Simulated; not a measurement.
# Cu2As2O7, r2SCAN: a self-consistent calculation at fixed positions

Program: an electronic-structure code (development build), plane waves with its own PAW datasets. The cell is a slab in vacuum. It was generated, and needn't be a real material.

## Input

Lengths are in Å, energies in eV and positions fractional. Keys for the starting density, mixing and convergence are left out.

```yaml
crystal:
  lattice:
    - [5.424485, 0.0, 0.0]
    - [-0.82425, 5.324124, 0.0]
    - [0.0, 0.0, 20.59993156]
  atoms:
    - { symbol: Cu, position: [0.333602, 0.690708, 0.41290974] }
    - { symbol: Cu, position: [0.721743, 0.338141, 0.41262273] }
    - { symbol: As, position: [0.368115, 0.357942, 0.54310136] }
    - { symbol: As, position: [0.906743, 0.933657, 0.49879895] }
    - { symbol: O, position: [0.144766, 0.150871, 0.52458432] }
    - { symbol: O, position: [0.492761, 0.496287, 0.46929596] }
    - { symbol: O, position: [0.789646, 0.809681, 0.57273404] }
    - { symbol: O, position: [0.6062, 0.282897, 0.58324633] }
    - { symbol: O, position: [0.007821, 0.688648, 0.45318779] }
    - { symbol: O, position: [0.678775, 0.008001, 0.45553801] }
    - { symbol: O, position: [0.266799, 0.593425, 0.58737727] }
kpoints:
  mp_grid: { grid: [4, 4, 1], shift: [0.0, 0.0, 0.0] }
magnetization:
  spin_polarized: false
scf:
  occupations: { method: fermi_dirac, width: 0.0227 }
  lower_state_search: "off"
hamiltonian:
  pseudopotentials: { kind: paw }
  xc: r2scan
efield:
  axis: 3
  dipole_correction: true
basis:
  ecutwfc: 500
```

## Result

- Free energy: -26955.9326 eV per cell, -2450.5393 eV per atom (its zero depends on the PAW datasets)
- Energy extrapolated to zero smearing: -26955.9185 eV per cell
- Valence electrons: 110
- k-points at the start of the run: 10
- Spin: not polarised

Electrons near each atom are the smooth valence density's integral over a sphere (radii in Å: Cu 1.40, As 1.40, O 0.95). The spheres may overlap, only waves up to 11 Å⁻¹ are summed, and the values aren't ionic charges.

| Atom | Electrons |
|---|---|
| Cu 1 | 18.56 |
| Cu 2 | 18.36 |
| As 3 | 17.08 |
| As 4 | 16.53 |
| O 5 | 6.12 |
| O 6 | 5.77 |
| O 7 | 5.51 |
| O 8 | 5.65 |
| O 9 | 5.69 |
| O 10 | 5.84 |
| O 11 | 5.53 |

Long-wave Fourier components of the smooth valence density, as its integral over the cell times exp(-iG·r), in electrons:

| h k l | d, Å | Re | Im |
|---|---|---|---|
| 0 0 1 | 20.600 | -100 | -10.5 |
| 0 0 2 | 10.300 | 73.4 | 17.3 |
| 0 0 3 | 6.867 | -38.0 | -18.4 |
| 1 0 0 | 5.361 | -12.3 | 3.28 |
| 0 1 0 | 5.324 | -14.3 | -0.13 |
| 1 0 1 | 5.188 | 14.0 | -0.49 |
| 1 0 -1 | 5.188 | 5.49 | -5.40 |
| 0 1 1 | 5.155 | 15.4 | 4.66 |
| 0 1 -1 | 5.155 | 6.95 | -3.92 |
| 0 0 4 | 5.150 | 3.95 | 13.5 |
| 1 0 2 | 4.755 | -11.0 | -1.84 |
| 1 0 -2 | 4.755 | 4.76 | 5.92 |
| 0 1 2 | 4.730 | -10.8 | -8.04 |
| 0 1 -2 | 4.730 | 5.10 | 6.05 |

This state isn't known to be the ground state.
